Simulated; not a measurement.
# Zr2Al4C5, PBE: a self-consistent calculation at fixed positions

Program: an electronic-structure code (development build), plane waves with its own PAW datasets. The cell is strained, with displaced atoms. It was generated, and needn't be a real material.

## Input

Lengths are in Å, energies in eV and positions fractional. Keys for the starting density, mixing and convergence are left out.

```yaml
crystal:
  lattice:
    - [3.36498, 0.026377, 0.004884]
    - [-1.659647, 2.980413, 0.056089]
    - [-1.654808, 1.262398, 13.494875]
  atoms:
    - { symbol: Zr, position: [0.671051, 0.385671, 0.893962] }
    - { symbol: Al, position: [0.152245, 0.825839, 0.527755] }
    - { symbol: Al, position: [0.393433, 0.673973, 0.053414] }
    - { symbol: C, position: [0.017601, 0.040499, 0.985967] }
    - { symbol: C, position: [0.245611, 0.693182, 0.798355] }
    - { symbol: Al, position: [0.034474, 0.9045, 0.209355] }
    - { symbol: Zr, position: [0.956312, 0.136227, 0.693837] }
    - { symbol: C, position: [0.527136, 0.432508, 0.588886] }
    - { symbol: C, position: [0.411714, 0.616311, 0.208699] }
    - { symbol: Al, position: [0.464912, 0.550509, 0.356352] }
    - { symbol: C, position: [0.201913, 0.947474, 0.390977] }
kpoints:
  mp_grid: { grid: [6, 6, 2], shift: [0.5, 0.0, 0.5] }
magnetization:
  spin_polarized: false
scf:
  occupations: { method: fermi_dirac }
  lower_state_search: "off"
hamiltonian:
  pseudopotentials: { kind: paw }
  xc: pbe
basis:
  ecutwfc: 420
```

## Result

- Free energy: -11774.4853 eV per cell, -1070.4078 eV per atom (its zero depends on the PAW datasets)
- Energy extrapolated to zero smearing: -11774.4592 eV per cell
- Valence electrons: 56
- k-points at the start of the run: 36
- Spin: not polarised

Electrons near each atom are the smooth valence density's integral over a sphere (radii in Å: Zr 1.40, Al 1.40, C 1.06). The spheres may overlap, only waves up to 11 Å⁻¹ are summed, and the values aren't ionic charges.

| Atom | Electrons |
|---|---|
| Zr 1 | 10.36 |
| Al 2 | 2.84 |
| Al 3 | 2.56 |
| C 4 | 3.88 |
| C 5 | 3.81 |
| Al 6 | 2.93 |
| Zr 7 | 10.19 |
| C 8 | 3.84 |
| C 9 | 4.11 |
| Al 10 | 3.02 |
| C 11 | 4.03 |

Long-wave Fourier components of the smooth valence density, as its integral over the cell times exp(-iG·r), in electrons:

| h k l | d, Å | Re | Im |
|---|---|---|---|
| 0 0 1 | 13.470 | 3.62 | 12.5 |
| 0 0 2 | 6.735 | -4.31 | 3.57 |
| 0 0 3 | 4.490 | 3.79 | 4.98 |
| 0 0 4 | 3.367 | -3.81 | 8.68 |
| 0 1 1 | 2.977 | 4.42 | -1.37 |
| 0 1 0 | 2.975 | -0.85 | -3.87 |
| 1 0 0 | 2.949 | 1.39 | -0.19 |
| 1 0 -1 | 2.912 | 4.46 | -0.43 |
| 1 -1 -1 | 2.910 | -1.01 | -0.73 |
| 1 -1 0 | 2.877 | 4.19 | -0.79 |
| 1 0 1 | 2.851 | -6.17 | 7.75 |
| 0 1 2 | 2.843 | -0.68 | -3.27 |
| 0 1 -1 | 2.838 | -10.1 | -0.17 |
| 1 -1 -2 | 2.813 | -8.35 | -2.84 |

This state isn't known to be the ground state.
